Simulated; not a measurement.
# NaLi5B4, r2SCAN: a self-consistent calculation at fixed positions

Program: an electronic-structure code (development build), plane waves with its own PAW datasets. The cell is a slab in vacuum. It was generated, and needn't be a real material.

## Input

Lengths are in Å, energies in eV and positions fractional. Keys for the starting density, mixing and convergence are left out.

```yaml
crystal:
  lattice:
    - [9.34054, 0.0, 0.0]
    - [0.029241, -3.971611, 0.0]
    - [0.0, 0.0, 19.99898879]
  atoms:
    - { symbol: Na, position: [0.50789, 0.531987, 0.42502149] }
    - { symbol: Li, position: [0.247634, 0.542452, 0.45656527] }
    - { symbol: Li, position: [0.268806, 0.536534, 0.57497851] }
    - { symbol: B, position: [0.757226, 0.536861, 0.51543129] }
    - { symbol: B, position: [0.000834, 0.524568, 0.48590553] }
    - { symbol: Li, position: [0.512864, 0.534784, 0.54474469] }
    - { symbol: B, position: [0.390077, 0.05808, 0.50074421] }
    - { symbol: Li, position: [0.838034, 0.026511, 0.44475266] }
    - { symbol: B, position: [0.121309, 0.044391, 0.52905659] }
    - { symbol: Li, position: [0.620607, 0.028015, 0.47307336] }
kpoints:
  mp_grid: { grid: [2, 5, 1], shift: [0.0, 0.0, 0.0] }
magnetization:
  spin_polarized: false
scf:
  occupations: { method: fermi_dirac }
  lower_state_search: "off"
hamiltonian:
  pseudopotentials: { kind: paw }
  xc: r2scan
efield:
  axis: 3
  dipole_correction: true
basis:
  ecutwfc: 500
```

## Result

- Free energy: -3128.0304 eV per cell, -312.8030 eV per atom (its zero depends on the PAW datasets)
- Energy extrapolated to zero smearing: -3127.9448 eV per cell
- Valence electrons: 36
- k-points at the start of the run: 6
- Spin: not polarised

Electrons near each atom are the smooth valence density's integral over a sphere (radii in Å: Na 1.40, Li 1.40, B 1.15). The spheres may overlap, only waves up to 11 Å⁻¹ are summed, and the values aren't ionic charges.

| Atom | Electrons |
|---|---|
| Na 1 | 8.40 |
| Li 2 | 2.68 |
| Li 3 | 2.51 |
| B 4 | 2.16 |
| B 5 | 2.11 |
| Li 6 | 2.79 |
| B 7 | 2.29 |
| Li 8 | 2.54 |
| B 9 | 2.06 |
| Li 10 | 2.92 |

Long-wave Fourier components of the smooth valence density, as its integral over the cell times exp(-iG·r), in electrons:

| h k l | d, Å | Re | Im |
|---|---|---|---|
| 0 0 1 | 19.999 | -33.7 | -3.57 |
| 0 0 2 | 9.999 | 27.5 | 6.26 |
| 1 0 0 | 9.340 | -9.29 | -1.42 |
| 1 0 1 | 8.463 | 10.0 | 4.19 |
| 1 0 -1 | 8.463 | 6.60 | -1.67 |
| 1 0 2 | 6.826 | -8.65 | -5.86 |
| 1 0 -2 | 6.826 | -2.70 | 4.23 |
| 0 0 3 | 6.666 | -18.9 | -7.54 |
| 1 0 3 | 5.426 | 5.60 | 5.98 |
| 1 0 -3 | 5.426 | -1.43 | -5.61 |
| 0 0 4 | 5.000 | 9.86 | 7.30 |
| 2 0 0 | 4.670 | 5.09 | -0.69 |
| 2 0 1 | 4.548 | -4.42 | -2.54 |
| 2 0 -1 | 4.548 | -4.63 | 3.90 |

This state isn't known to be the ground state.
